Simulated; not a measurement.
# Bi2Cu4O6, PBE: a self-consistent calculation at fixed positions

Program: an electronic-structure code (development build), plane waves with its own PAW datasets. The cell is a known structure type with other elements put in, then strained and with its atoms displaced. It was generated, and needn't be a real material.

## Input

Lengths are in Å, energies in eV and positions fractional. Keys for the starting density, mixing and convergence are left out.

```yaml
crystal:
  lattice:
    - [9.937351, -0.022063, 0.003058]
    - [-0.009206, 4.13251, 0.013077]
    - [0.001077, 0.011041, 3.491157]
  atoms:
    - { symbol: Bi, position: [0.248843, 0.247862, 0.34276] }
    - { symbol: Bi, position: [0.74313, 0.749865, 0.664345] }
    - { symbol: Cu, position: [0.084683, 0.752262, 0.847007] }
    - { symbol: Cu, position: [0.417526, 0.748034, 0.84542] }
    - { symbol: Cu, position: [0.584541, 0.257091, 0.134571] }
    - { symbol: Cu, position: [0.913974, 0.249584, 0.149418] }
    - { symbol: O, position: [0.075973, 0.238541, 0.860076] }
    - { symbol: O, position: [0.424614, 0.252529, 0.875383] }
    - { symbol: O, position: [0.577243, 0.742583, 0.117731] }
    - { symbol: O, position: [0.921681, 0.745245, 0.118038] }
    - { symbol: O, position: [0.245393, 0.752549, 0.599266] }
    - { symbol: O, position: [0.746823, 0.24825, 0.405819] }
kpoints:
  mp_grid: { grid: [2, 4, 5], shift: [0.5, 0.5, 0.0] }
magnetization:
  spin_polarized: false
scf:
  occupations: { method: fermi_dirac }
  lower_state_search: "off"
hamiltonian:
  pseudopotentials: { kind: paw }
  xc: pbe
basis:
  ecutwfc: 420
```

## Result

- Free energy: -54690.0311 eV per cell, -4557.5026 eV per atom (its zero depends on the PAW datasets)
- Energy extrapolated to zero smearing: -54689.9560 eV per cell
- Valence electrons: 142
- k-points at the start of the run: 20
- Spin: not polarised

Electrons near each atom are the smooth valence density's integral over a sphere (radii in Å: Bi 1.40, Cu 1.40, O 0.95). The spheres may overlap, only waves up to 11 Å⁻¹ are summed, and the values aren't ionic charges.

| Atom | Electrons |
|---|---|
| Bi 1 | 12.81 |
| Bi 2 | 12.83 |
| Cu 3 | 19.33 |
| Cu 4 | 19.18 |
| Cu 5 | 19.33 |
| Cu 6 | 19.10 |
| O 7 | 5.65 |
| O 8 | 5.68 |
| O 9 | 5.69 |
| O 10 | 5.66 |
| O 11 | 5.76 |
| O 12 | 5.74 |

Long-wave Fourier components of the smooth valence density, as its integral over the cell times exp(-iG·r), in electrons:

| h k l | d, Å | Re | Im |
|---|---|---|---|
| 1 0 0 | 9.937 | -0.68 | 0.47 |
| 2 0 0 | 4.969 | 12.0 | -1.71 |
| 0 1 0 | 4.132 | -0.49 | 0.02 |
| 1 -1 0 | 3.822 | -12.0 | -0.55 |
| 1 1 0 | 3.810 | 15.0 | -1.10 |
| 0 0 1 | 3.491 | 33.0 | 2.34 |
| 3 0 0 | 3.312 | -0.40 | 0.09 |
| 1 0 1 | 3.294 | 20.3 | 0.80 |
| 1 0 -1 | 3.293 | -22.6 | 2.49 |
| 2 -1 0 | 3.184 | -1.53 | -0.40 |
| 2 1 0 | 3.170 | 0.40 | 0.39 |
| 2 0 1 | 2.857 | 40.1 | 1.19 |
| 2 0 -1 | 2.856 | 36.7 | -1.28 |
| 0 1 1 | 2.675 | -49.3 | 0.03 |

This state isn't known to be the ground state.
